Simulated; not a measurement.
# InPd2Er, PBE: a self-consistent calculation at fixed positions

Program: an electronic-structure code (development build), plane waves with its own PAW datasets. The cell is strained, with displaced atoms. It was generated, and needn't be a real material.

## Input

Lengths are in Å, energies in eV and positions fractional. Keys for the starting density, mixing and convergence are left out.

```yaml
crystal:
  lattice:
    - [-0.0385, 3.417662, 3.332963]
    - [3.330808, -0.017467, 3.31193]
    - [3.305831, 3.371652, 0.007509]
  atoms:
    - { symbol: In, position: [0.012553, 0.992973, 0.003893] }
    - { symbol: Pd, position: [0.23072, 0.255032, 0.247969] }
    - { symbol: Pd, position: [0.769797, 0.733599, 0.748757] }
    - { symbol: Er, position: [0.505568, 0.499942, 0.521511] }
kpoints:
  mp_grid: { grid: [5, 5, 5], shift: [0.5, 0.5, 0.5] }
magnetization:
  spin_polarized: false
scf:
  occupations: { method: fermi_dirac }
  lower_state_search: "off"
hamiltonian:
  pseudopotentials: { kind: paw }
  xc: pbe
basis:
  ecutwfc: 420
```

## Result

- Free energy: -31632.3958 eV per cell, -7908.0989 eV per atom (its zero depends on the PAW datasets)
- Energy extrapolated to zero smearing: -31632.0877 eV per cell
- Valence electrons: 71
- k-points at the start of the run: 63
- Spin: not polarised

Electrons near each atom are the smooth valence density's integral over a sphere (radii in Å: In 1.40, Pd 1.40, Er 1.40). The spheres may overlap, only waves up to 11 Å⁻¹ are summed, and the values aren't ionic charges.

| Atom | Electrons |
|---|---|
| In 1 | 11.56 |
| Pd 2 | 17.33 |
| Pd 3 | 17.32 |
| Er 4 | 20.14 |

Long-wave Fourier components of the smooth valence density, as its integral over the cell times exp(-iG·r), in electrons:

| h k l | d, Å | Re | Im |
|---|---|---|---|
| 1 0 0 | 3.912 | -4.24 | -0.14 |
| 0 1 0 | 3.879 | -9.48 | 0.33 |
| 1 1 1 | 3.853 | -8.96 | 2.22 |
| 0 0 1 | 3.841 | -7.37 | 2.03 |
| 1 0 1 | 3.403 | -1.58 | -3.75 |
| 0 1 1 | 3.337 | -1.54 | -3.09 |
| 1 1 0 | 3.319 | -1.43 | -1.68 |
| 1 -1 0 | 2.405 | 36.8 | -1.86 |
| 2 1 1 | 2.386 | 36.2 | -2.51 |
| 0 1 -1 | 2.366 | 36.4 | 2.51 |
| 1 1 2 | 2.361 | 35.8 | -3.11 |
| 1 0 -1 | 2.358 | 36.2 | 0.67 |
| 1 2 1 | 2.349 | 36.0 | -0.65 |
| 2 0 1 | 2.060 | -9.31 | 1.24 |

This state isn't known to be the ground state.
